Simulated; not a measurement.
# Sb2Be2Ca2, r2SCAN: a self-consistent calculation at fixed positions

Program: an electronic-structure code (development build), plane waves with its own PAW datasets. The cell is a known structure type with other elements put in, at an estimated volume, with no exact symmetry. It was generated, and needn't be a real material.

## Input

Lengths are in Å, energies in eV and positions fractional. Keys for the starting density, mixing and convergence are left out.

```yaml
crystal:
  lattice:
    - [4.37508916, -0.09710401, 0.03409921]
    - [-2.27163874, 3.81637116, -0.02167211]
    - [0.07668936, -0.01200558, 10.03748464]
  atoms:
    - { symbol: Sb, position: [0.243563, 0.633099, 0.258166] }
    - { symbol: Sb, position: [0.717693, 0.37489, 0.732861] }
    - { symbol: Be, position: [0.246033, 0.619954, 0.713375] }
    - { symbol: Be, position: [0.673188, 0.2831, 0.254378] }
    - { symbol: Ca, position: [0.01292, 0.05328, 0.02518] }
    - { symbol: Ca, position: [0.049645, 0.065225, 0.483563] }
kpoints:
  mp_grid: { grid: [5, 5, 2], shift: [0.5, 0.5, 0.5] }
magnetization:
  spin_polarized: false
scf:
  occupations: { method: fermi_dirac, width: 0.0206 }
  lower_state_search: "off"
hamiltonian:
  pseudopotentials: { kind: paw }
  xc: r2scan
basis:
  ecutwfc: 500
```

## Result

- Free energy: -16828.4441 eV per cell, -2804.7407 eV per atom (its zero depends on the PAW datasets)
- Energy extrapolated to zero smearing: -16828.4422 eV per cell
- Valence electrons: 54
- k-points at the start of the run: 25
- Spin: not polarised

Electrons near each atom are the smooth valence density's integral over a sphere (radii in Å: Sb 1.40, Be 1.31, Ca 1.40). The spheres may overlap, only waves up to 11 Å⁻¹ are summed, and the values aren't ionic charges.

| Atom | Electrons |
|---|---|
| Sb 1 | 13.32 |
| Sb 2 | 13.31 |
| Be 3 | 1.99 |
| Be 4 | 1.89 |
| Ca 5 | 8.29 |
| Ca 6 | 8.34 |

Long-wave Fourier components of the smooth valence density, as its integral over the cell times exp(-iG·r), in electrons:

| h k l | d, Å | Re | Im |
|---|---|---|---|
| 0 0 1 | 10.037 | -2.81 | -2.52 |
| 0 0 2 | 5.018 | -11.6 | -2.71 |
| 1 -1 0 | 3.856 | -2.58 | 0.28 |
| 0 1 0 | 3.765 | -3.26 | -4.74 |
| 1 0 0 | 3.710 | 10.5 | -2.78 |
| 1 -1 1 | 3.617 | 15.2 | 2.10 |
| 1 -1 -1 | 3.582 | -13.3 | 0.68 |
| 0 1 -1 | 3.527 | -11.3 | 2.95 |
| 0 1 1 | 3.523 | 14.0 | -1.53 |
| 1 0 1 | 3.493 | -18.2 | -2.54 |
| 1 0 -1 | 3.466 | 18.8 | 4.64 |
| 0 0 3 | 3.345 | 4.60 | -4.20 |
| 1 -1 2 | 3.079 | 21.7 | 3.50 |
| 1 -1 -2 | 3.036 | 24.8 | 3.52 |

This state isn't known to be the ground state.
